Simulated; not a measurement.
# Gd2O2Cl2, r2SCAN +U: a self-consistent calculation at fixed positions

Program: an electronic-structure code (development build), plane waves with its own PAW datasets. The cell is a known structure type with other elements put in, at an estimated volume. It was generated, and needn't be a real material.

## Input

Lengths are in Å, energies in eV and positions fractional. Keys for the starting density, mixing and convergence are left out.

```yaml
crystal:
  lattice:
    - [3.95260408, 0.0, 0.0]
    - [0.0, 3.95260408, 0.0]
    - [0.0, 0.0, 6.68084309]
  atoms:
    - { symbol: Gd, position: [0.0, 0.5, 0.18], spin: 7.0 }
    - { symbol: Gd, position: [0.5, 0.0, 0.82], spin: -7.0 }
    - { symbol: O, position: [0.0, 0.0, 0.0], spin: 0.0 }
    - { symbol: O, position: [0.5, 0.5, 0.0], spin: 0.0 }
    - { symbol: Cl, position: [0.0, 0.5, 0.64], spin: 0.0 }
    - { symbol: Cl, position: [0.5, 0.0, 0.36], spin: 0.0 }
kpoints:
  mp_grid: { grid: [5, 5, 3], shift: [0.5, 0.5, 0.0] }
magnetization:
  spin_polarized: true
scf:
  occupations: { method: fermi_dirac }
hamiltonian:
  pseudopotentials: { kind: paw }
  xc: r2scan
  hubbard:
    projectors: all-electron-ortho-atomic
    sites: [{ species: Gd, l: f, u_eff: 6.67 }]
basis:
  ecutwfc: 500
```

## Result

- Free energy: -22011.1634 eV per cell, -3668.5272 eV per atom (its zero depends on the PAW datasets)
- Energy extrapolated to zero smearing: -22011.1634 eV per cell
- Valence electrons: 62
- k-points at the start of the run: 12
- Spin: collinear
- Total spin moment of the cell: about 0.0 μB

Electrons near each atom are the smooth valence density's integral over a sphere (radii in Å: Gd 1.40, O 0.95, Cl 1.28). The spheres may overlap, only waves up to 11 Å⁻¹ are summed, and the values aren't ionic charges. The spin moments are the program's own, from other spheres that don't overlap.

| Atom | Electrons | Spin moment, μB |
|---|---|---|
| Gd 1 | 15.67 | 6.91 |
| Gd 2 | 15.67 | -6.91 |
| O 3 | 5.77 | 0.00 |
| O 4 | 5.77 | 0.00 |
| Cl 5 | 6.29 | 0.01 |
| Cl 6 | 6.29 | -0.01 |

Long-wave Fourier components of the smooth valence density, as its integral over the cell times exp(-iG·r), in electrons:

| h k l | d, Å | Re | Im |
|---|---|---|---|
| 0 0 1 | 6.681 | 17.1 | 0.00 |
| 0 1 1 | 3.402 | 0.00 | 14.3 |
| 0 1 -1 | 3.402 | 0.00 | -14.3 |
| 1 0 1 | 3.402 | 0.00 | -14.3 |
| 1 0 -1 | 3.402 | 0.00 | 14.3 |
| 0 0 2 | 3.340 | -6.05 | 0.00 |
| 1 1 0 | 2.795 | -17.1 | 0.00 |
| 1 -1 0 | 2.795 | -17.1 | 0.00 |
| 1 1 1 | 2.578 | 4.08 | 0.00 |
| 1 1 -1 | 2.578 | 4.08 | 0.00 |
| 1 -1 1 | 2.578 | 4.08 | 0.00 |
| 1 -1 -1 | 2.578 | 4.08 | 0.00 |
| 0 1 2 | 2.551 | 0.00 | 19.0 |
| 0 1 -2 | 2.551 | 0.00 | -19.0 |

This state isn't known to be the ground state.
